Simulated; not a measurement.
# SrCd, PBE: a self-consistent calculation at fixed positions

Program: an electronic-structure code (development build), plane waves with its own PAW datasets. The cell is strained, with displaced atoms. It was generated, and needn't be a real material.

## Input

Lengths are in Å, energies in eV and positions fractional. Keys for the starting density, mixing and convergence are left out.

```yaml
crystal:
  lattice:
    - [3.845739, -0.043655, -0.117243]
    - [-0.043655, 3.925914, 0.027691]
    - [-0.117243, 0.027691, 3.940532]
  atoms:
    - { symbol: Sr, position: [0.527073, 0.510725, 0.511288] }
    - { symbol: Cd, position: [0.025281, 0.991468, 0.973936] }
kpoints:
  mp_grid: { grid: [5, 5, 5], shift: [0.0, 0.0, 0.0] }
magnetization:
  spin_polarized: false
scf:
  occupations: { method: fermi_dirac }
  lower_state_search: "off"
hamiltonian:
  pseudopotentials: { kind: paw }
  xc: pbe
basis:
  ecutwfc: 420
```

## Result

- Free energy: -11799.2607 eV per cell, -5899.6304 eV per atom (its zero depends on the PAW datasets)
- Energy extrapolated to zero smearing: -11799.2434 eV per cell
- Valence electrons: 30
- k-points at the start of the run: 63
- Spin: not polarised

Electrons near each atom are the smooth valence density's integral over a sphere (radii in Å: Sr 1.40, Cd 1.40). The spheres may overlap, only waves up to 11 Å⁻¹ are summed, and the values aren't ionic charges.

| Atom | Electrons |
|---|---|
| Sr 1 | 8.07 |
| Cd 2 | 18.77 |

Long-wave Fourier components of the smooth valence density, as its integral over the cell times exp(-iG·r), in electrons:

| h k l | d, Å | Re | Im |
|---|---|---|---|
| 0 0 1 | 3.935 | 9.47 | 2.99 |
| 0 1 0 | 3.925 | 9.65 | 1.25 |
| 1 0 0 | 3.840 | 9.50 | -1.45 |
| 1 0 -1 | 2.834 | 16.5 | -4.52 |
| 0 1 1 | 2.797 | 16.6 | 2.18 |
| 1 -1 0 | 2.775 | 16.6 | -3.10 |
| 0 1 -1 | 2.761 | 16.7 | -1.38 |
| 1 1 0 | 2.715 | 16.4 | -2.26 |
| 1 0 1 | 2.669 | 16.2 | -0.88 |
| 1 -1 -1 | 2.326 | 6.81 | -3.88 |
| 1 1 -1 | 2.271 | 7.11 | -2.29 |
| 1 -1 1 | 2.214 | 7.36 | 0.02 |
| 1 1 1 | 2.201 | 7.42 | 1.49 |
| 0 0 2 | 1.967 | 10.7 | 2.61 |

This state isn't known to be the ground state.
